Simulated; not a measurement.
# Ca2Li3Pb3, r2SCAN: a self-consistent calculation at fixed positions

Program: an electronic-structure code (development build), plane waves with its own PAW datasets. The cell is a crystal's, with a point defect. It was generated, and needn't be a real material.

## Input

Lengths are in Å, energies in eV and positions fractional. Keys for the starting density, mixing and convergence are left out.

```yaml
crystal:
  lattice:
    - [2.460009, 4.025844, 0.047238]
    - [-2.455136, 4.02303, 0.036646]
    - [0.023596, 0.107896, 11.101351]
  atoms:
    - { symbol: Ca, position: [0.978429, 0.976703, 0.32889] }
    - { symbol: Ca, position: [0.96703, 0.067869, 0.684627] }
    - { symbol: Li, position: [0.74709, 0.684431, 0.205752] }
    - { symbol: Li, position: [0.627105, 0.702762, 0.794803] }
    - { symbol: Li, position: [0.381127, 0.261751, 0.507203] }
    - { symbol: Pb, position: [0.324186, 0.302516, 0.161683] }
    - { symbol: Pb, position: [0.290305, 0.404036, 0.841163] }
    - { symbol: Pb, position: [0.768463, 0.601362, 0.497261] }
kpoints:
  mp_grid: { grid: [4, 4, 2], shift: [0.5, 0.5, 0.5] }
magnetization:
  spin_polarized: false
scf:
  occupations: { method: gaussian, width: 0.1929 }
  lower_state_search: "off"
hamiltonian:
  pseudopotentials: { kind: paw }
  xc: r2scan
basis:
  ecutwfc: 500
```

## Result

- Free energy: -40022.2099 eV per cell, -5002.7762 eV per atom (its zero depends on the PAW datasets)
- Energy extrapolated to zero smearing: -40022.1415 eV per cell
- Valence electrons: 71
- k-points at the start of the run: 16
- Spin: not polarised

Electrons near each atom are the smooth valence density's integral over a sphere (radii in Å: Ca 1.40, Li 1.40, Pb 1.40). The spheres may overlap, only waves up to 11 Å⁻¹ are summed, and the values aren't ionic charges.

| Atom | Electrons |
|---|---|
| Ca 1 | 8.46 |
| Ca 2 | 8.44 |
| Li 3 | 2.82 |
| Li 4 | 2.75 |
| Li 5 | 2.75 |
| Pb 6 | 12.07 |
| Pb 7 | 12.08 |
| Pb 8 | 12.23 |

Long-wave Fourier components of the smooth valence density, as its integral over the cell times exp(-iG·r), in electrons:

| h k l | d, Å | Re | Im |
|---|---|---|---|
| 0 0 1 | 11.100 | -8.58 | 0.13 |
| 0 0 2 | 5.550 | -9.79 | 1.23 |
| 1 0 0 | 4.197 | 4.94 | -3.78 |
| 0 1 0 | 4.193 | -7.72 | -9.01 |
| 1 1 0 | 4.024 | -7.75 | 8.23 |
| 1 0 1 | 3.944 | -8.42 | -17.2 |
| 0 1 1 | 3.931 | -3.52 | -13.3 |
| 0 1 -1 | 3.913 | -4.43 | -5.54 |
| 1 0 -1 | 3.907 | -10.1 | -17.7 |
| 1 1 1 | 3.808 | -1.78 | 16.5 |
| 1 1 -1 | 3.759 | -5.77 | 8.09 |
| 0 0 3 | 3.700 | -19.7 | -1.31 |
| 1 0 2 | 3.370 | -3.24 | 11.2 |
| 0 1 2 | 3.356 | -14.4 | 3.68 |

This state isn't known to be the ground state.
